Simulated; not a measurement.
# NbK2, a composed functional: a self-consistent calculation at fixed positions

Program: an electronic-structure code (development build), plane waves with its own PAW datasets. The cell is a known structure type with other elements put in, then strained and with its atoms displaced. It was generated, and needn't be a real material.

## Input

Lengths are in Å, energies in eV and positions fractional. Keys for the starting density, mixing and convergence are left out.

```yaml
crystal:
  lattice:
    - [-0.037233, 4.011751, 3.927065]
    - [3.848733, 0.061811, 3.828021]
    - [3.851361, 3.915335, 0.059183]
  atoms:
    - { symbol: Nb, position: [0.051927, 0.955201, 0.985062] }
    - { symbol: K, position: [0.347256, 0.24959, 0.248932] }
    - { symbol: K, position: [0.689199, 0.80207, 0.712391] }
kpoints:
  mp_grid: { grid: [4, 4, 4], shift: [0.5, 0.5, 0.5] }
magnetization:
  spin_polarized: false
scf:
  occupations: { method: methfessel_paxton, width: 0.0457 }
  lower_state_search: "off"
hamiltonian:
  pseudopotentials: { kind: paw }
  xc: { exchange: { slater: 0.32, rpbe: 0.68 }, correlation: lda }
basis:
  ecutwfc: 420
```

## Result

- Free energy: -7628.5298 eV per cell, -2542.8433 eV per atom (its zero depends on the PAW datasets)
- Energy extrapolated to zero smearing: -7628.5289 eV per cell
- Valence electrons: 31
- k-points at the start of the run: 32
- Spin: not polarised

Electrons near each atom are the smooth valence density's integral over a sphere (radii in Å: Nb 1.40, K 1.40). The spheres may overlap, only waves up to 11 Å⁻¹ are summed, and the values aren't ionic charges.

| Atom | Electrons |
|---|---|
| Nb 1 | 11.18 |
| K 2 | 7.93 |
| K 3 | 7.94 |

Long-wave Fourier components of the smooth valence density, as its integral over the cell times exp(-iG·r), in electrons:

| h k l | d, Å | Re | Im |
|---|---|---|---|
| 1 0 0 | 4.572 | 2.76 | -2.36 |
| 1 1 1 | 4.514 | 15.2 | -0.41 |
| 0 0 1 | 4.424 | 7.85 | 0.71 |
| 0 1 0 | 4.420 | 11.1 | 2.31 |
| 1 0 1 | 3.930 | -1.56 | -2.06 |
| 0 1 1 | 3.868 | -4.10 | 3.60 |
| 1 1 0 | 3.845 | -2.44 | 2.72 |
| 2 1 1 | 2.806 | 11.4 | -3.23 |
| 1 -1 0 | 2.769 | 12.4 | -3.16 |
| 1 1 2 | 2.745 | 14.0 | 0.60 |
| 1 0 -1 | 2.741 | 13.8 | -4.46 |
| 1 2 1 | 2.714 | 14.2 | -0.78 |
| 0 1 -1 | 2.694 | 14.3 | -1.33 |
| 2 0 1 | 2.397 | 11.4 | -3.48 |

This state isn't known to be the ground state.
